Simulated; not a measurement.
# As2, r2SCAN: a self-consistent calculation at fixed positions

Program: an electronic-structure code (development build), plane waves with its own PAW datasets. The cell is a known structure type with other elements put in, then strained and with its atoms displaced. It was generated, and needn't be a real material.

## Input

Lengths are in Å, energies in eV and positions fractional. Keys for the starting density, mixing and convergence are left out.

```yaml
crystal:
  lattice:
    - [3.355916, -0.009171, -0.012442]
    - [-1.6859, 2.933344, -0.036629]
    - [-0.019638, -0.078096, 5.294286]
  atoms:
    - { symbol: As, position: [0.346243, 0.670133, 0.245013] }
    - { symbol: As, position: [0.678898, 0.310232, 0.762866] }
kpoints:
  mp_grid: { grid: [6, 6, 4], shift: [0.0, 0.5, 0.0] }
magnetization:
  spin_polarized: false
scf:
  occupations: { method: fermi_dirac }
  lower_state_search: "off"
hamiltonian:
  pseudopotentials: { kind: paw }
  xc: r2scan
basis:
  ecutwfc: 500
```

## Result

- Free energy: -9727.0120 eV per cell, -4863.5060 eV per atom (its zero depends on the PAW datasets)
- Energy extrapolated to zero smearing: -9726.9844 eV per cell
- Valence electrons: 30
- k-points at the start of the run: 72
- Spin: not polarised

Electrons near each atom are the smooth valence density's integral over a sphere (radii in Å: As 1.40). The spheres may overlap, only waves up to 11 Å⁻¹ are summed, and the values aren't ionic charges.

| Atom | Electrons |
|---|---|
| As 1 | 13.49 |
| As 2 | 13.49 |

Long-wave Fourier components of the smooth valence density, as its integral over the cell times exp(-iG·r), in electrons:

| h k l | d, Å | Re | Im |
|---|---|---|---|
| 0 0 1 | 5.293 | 1.44 | -0.04 |
| 0 1 0 | 2.928 | -8.30 | -0.51 |
| 1 -1 0 | 2.919 | -11.0 | 1.55 |
| 1 0 0 | 2.905 | -9.71 | 0.77 |
| 0 0 2 | 2.646 | -18.0 | 0.89 |
| 0 1 -1 | 2.594 | -16.5 | -1.43 |
| 1 0 -1 | 2.569 | 14.8 | -0.80 |
| 1 -1 1 | 2.565 | 13.8 | -2.30 |
| 1 -1 -1 | 2.547 | -14.9 | 1.74 |
| 0 1 1 | 2.531 | 15.4 | 0.57 |
| 1 0 1 | 2.524 | -15.5 | 1.62 |
| 0 1 -2 | 1.992 | 4.57 | 0.51 |
| 1 0 -2 | 1.977 | 8.38 | -0.25 |
| 1 -1 2 | 1.968 | 9.04 | -1.74 |

This state isn't known to be the ground state.
